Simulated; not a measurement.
# Ge4Zn2S8, PBE: a self-consistent calculation at fixed positions

Program: an electronic-structure code (development build), plane waves with its own PAW datasets. The cell is a known structure type with other elements put in, then strained and with its atoms displaced. It was generated, and needn't be a real material.

## Input

Lengths are in Å, energies in eV and positions fractional. Keys for the starting density, mixing and convergence are left out.

```yaml
crystal:
  lattice:
    - [0.025075, 5.333401, 5.015237]
    - [5.281106, 0.046329, 4.993983]
    - [5.086168, 5.11721, 0.241267]
  atoms:
    - { symbol: Ge, position: [0.059108, 0.000295, 0.968906] }
    - { symbol: Ge, position: [0.506687, 0.007553, 0.010528] }
    - { symbol: Ge, position: [0.997021, 0.983322, 0.492459] }
    - { symbol: Ge, position: [0.01334, 0.480876, 0.005404] }
    - { symbol: Zn, position: [0.346221, 0.362568, 0.383212] }
    - { symbol: Zn, position: [0.609117, 0.622113, 0.602523] }
    - { symbol: S, position: [0.214145, 0.210767, 0.265701] }
    - { symbol: S, position: [0.212293, 0.746558, 0.77138] }
    - { symbol: S, position: [0.27165, 0.267746, 0.760278] }
    - { symbol: S, position: [0.77927, 0.234236, 0.747374] }
    - { symbol: S, position: [0.822158, 0.247145, 0.223354] }
    - { symbol: S, position: [0.788427, 0.737378, 0.754657] }
    - { symbol: S, position: [0.270975, 0.825379, 0.20943] }
    - { symbol: S, position: [0.740161, 0.804271, 0.234098] }
kpoints:
  mp_grid: { grid: [3, 3, 3], shift: [0.5, 0.5, 0.5] }
magnetization:
  spin_polarized: false
scf:
  occupations: { method: fermi_dirac }
  lower_state_search: "off"
hamiltonian:
  pseudopotentials: { kind: paw }
  xc: pbe
basis:
  ecutwfc: 420
```

## Result

- Free energy: -31033.8773 eV per cell, -2216.7055 eV per atom (its zero depends on the PAW datasets)
- Energy extrapolated to zero smearing: -31033.7861 eV per cell
- Valence electrons: 128
- k-points at the start of the run: 14
- Spin: not polarised

Electrons near each atom are the smooth valence density's integral over a sphere (radii in Å: Ge 1.40, Zn 1.40, S 1.32). The spheres may overlap, only waves up to 11 Å⁻¹ are summed, and the values aren't ionic charges.

| Atom | Electrons |
|---|---|
| Ge 1 | 13.00 |
| Ge 2 | 13.33 |
| Ge 3 | 13.42 |
| Ge 4 | 13.38 |
| Zn 5 | 11.12 |
| Zn 6 | 11.51 |
| S 7 | 5.58 |
| S 8 | 5.48 |
| S 9 | 5.54 |
| S 10 | 5.35 |
| S 11 | 5.58 |
| S 12 | 5.38 |
| S 13 | 5.67 |
| S 14 | 5.50 |

Long-wave Fourier components of the smooth valence density, as its integral over the cell times exp(-iG·r), in electrons:

| h k l | d, Å | Re | Im |
|---|---|---|---|
| 1 1 1 | 5.992 | -16.9 | 1.41 |
| 1 0 0 | 5.939 | 14.3 | -7.01 |
| 0 1 0 | 5.906 | 14.7 | -2.12 |
| 0 0 1 | 5.613 | 10.9 | 0.12 |
| 1 0 1 | 5.194 | 1.02 | -2.94 |
| 0 1 1 | 5.165 | 1.26 | -5.39 |
| 1 1 0 | 4.875 | -2.73 | -5.12 |
| 1 -1 0 | 3.728 | 18.2 | -0.16 |
| 2 1 1 | 3.653 | -19.8 | -11.7 |
| 1 2 1 | 3.628 | -18.1 | -3.81 |
| 1 1 2 | 3.601 | -17.7 | -0.38 |
| 1 0 -1 | 3.468 | 16.4 | -4.79 |
| 0 1 -1 | 3.464 | 18.7 | 0.95 |
| 2 0 1 | 3.177 | 27.4 | -5.70 |

This state isn't known to be the ground state.
